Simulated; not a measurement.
# Ni2Be4O4, a composed functional: a self-consistent calculation at fixed positions

Program: an electronic-structure code (development build), plane waves with its own PAW datasets. The cell is a known structure type with other elements put in, then strained and with its atoms displaced. It was generated, and needn't be a real material.

## Input

Lengths are in Å, energies in eV and positions fractional. Keys for the starting density, mixing and convergence are left out.

```yaml
crystal:
  lattice:
    - [2.516003, -0.01712, 0.000524]
    - [1.288782, -4.477069, 0.11924]
    - [-0.001539, 0.194308, -6.85568]
  atoms:
    - { symbol: Ni, position: [0.135133, 0.750787, 0.007081] }
    - { symbol: Ni, position: [0.910822, 0.216563, 0.515237] }
    - { symbol: Be, position: [0.387473, 0.207512, 0.162851] }
    - { symbol: Be, position: [0.616168, 0.787667, 0.648611] }
    - { symbol: Be, position: [0.116407, 0.715676, 0.340495] }
    - { symbol: Be, position: [0.810848, 0.29141, 0.840871] }
    - { symbol: O, position: [0.500814, 0.026409, 0.391488] }
    - { symbol: O, position: [0.601585, 0.951625, 0.892964] }
    - { symbol: O, position: [0.303386, 0.435759, 0.591518] }
    - { symbol: O, position: [0.723732, 0.603382, 0.093318] }
kpoints:
  mp_grid: { grid: [7, 4, 3], shift: [0.0, 0.0, 0.5] }
magnetization:
  spin_polarized: false
scf:
  occupations: { method: fermi_dirac }
  lower_state_search: "off"
hamiltonian:
  pseudopotentials: { kind: paw }
  xc: { exchange: { pbe: 0.55, slater: 0.45 }, correlation: pbesol }
basis:
  ecutwfc: 420
```

## Result

- Free energy: -14189.1746 eV per cell, -1418.9175 eV per atom (its zero depends on the PAW datasets)
- Energy extrapolated to zero smearing: -14189.1308 eV per cell
- Valence electrons: 68
- k-points at the start of the run: 43
- Spin: not polarised

Electrons near each atom are the smooth valence density's integral over a sphere (radii in Å: Ni 1.38, Be 1.31, O 0.95). The spheres may overlap, only waves up to 11 Å⁻¹ are summed, and the values aren't ionic charges.

| Atom | Electrons |
|---|---|
| Ni 1 | 21.66 |
| Ni 2 | 20.89 |
| Be 3 | 2.07 |
| Be 4 | 2.25 |
| Be 5 | 2.26 |
| Be 6 | 2.05 |
| O 7 | 5.96 |
| O 8 | 5.93 |
| O 9 | 5.94 |
| O 10 | 6.19 |

Long-wave Fourier components of the smooth valence density, as its integral over the cell times exp(-iG·r), in electrons:

| h k l | d, Å | Re | Im |
|---|---|---|---|
| 0 0 1 | 6.848 | -0.05 | 0.69 |
| 0 1 0 | 4.463 | 4.56 | 2.10 |
| 0 1 -1 | 3.837 | -5.96 | 33.6 |
| 0 1 1 | 3.648 | 0.69 | 32.9 |
| 0 0 2 | 3.424 | 33.0 | -3.56 |
| 0 1 -2 | 2.792 | 2.57 | -12.5 |
| 0 1 2 | 2.647 | 0.59 | 14.0 |
| 1 1 0 | 2.430 | 8.43 | 1.60 |
| 1 0 0 | 2.413 | 9.72 | -0.20 |
| 1 1 -1 | 2.301 | 2.28 | 9.54 |
| 1 0 1 | 2.287 | 0.08 | -6.87 |
| 0 0 3 | 2.283 | 0.33 | 1.85 |
| 1 1 1 | 2.280 | -3.00 | 12.1 |
| 1 0 -1 | 2.265 | -2.39 | -8.24 |

This state isn't known to be the ground state.
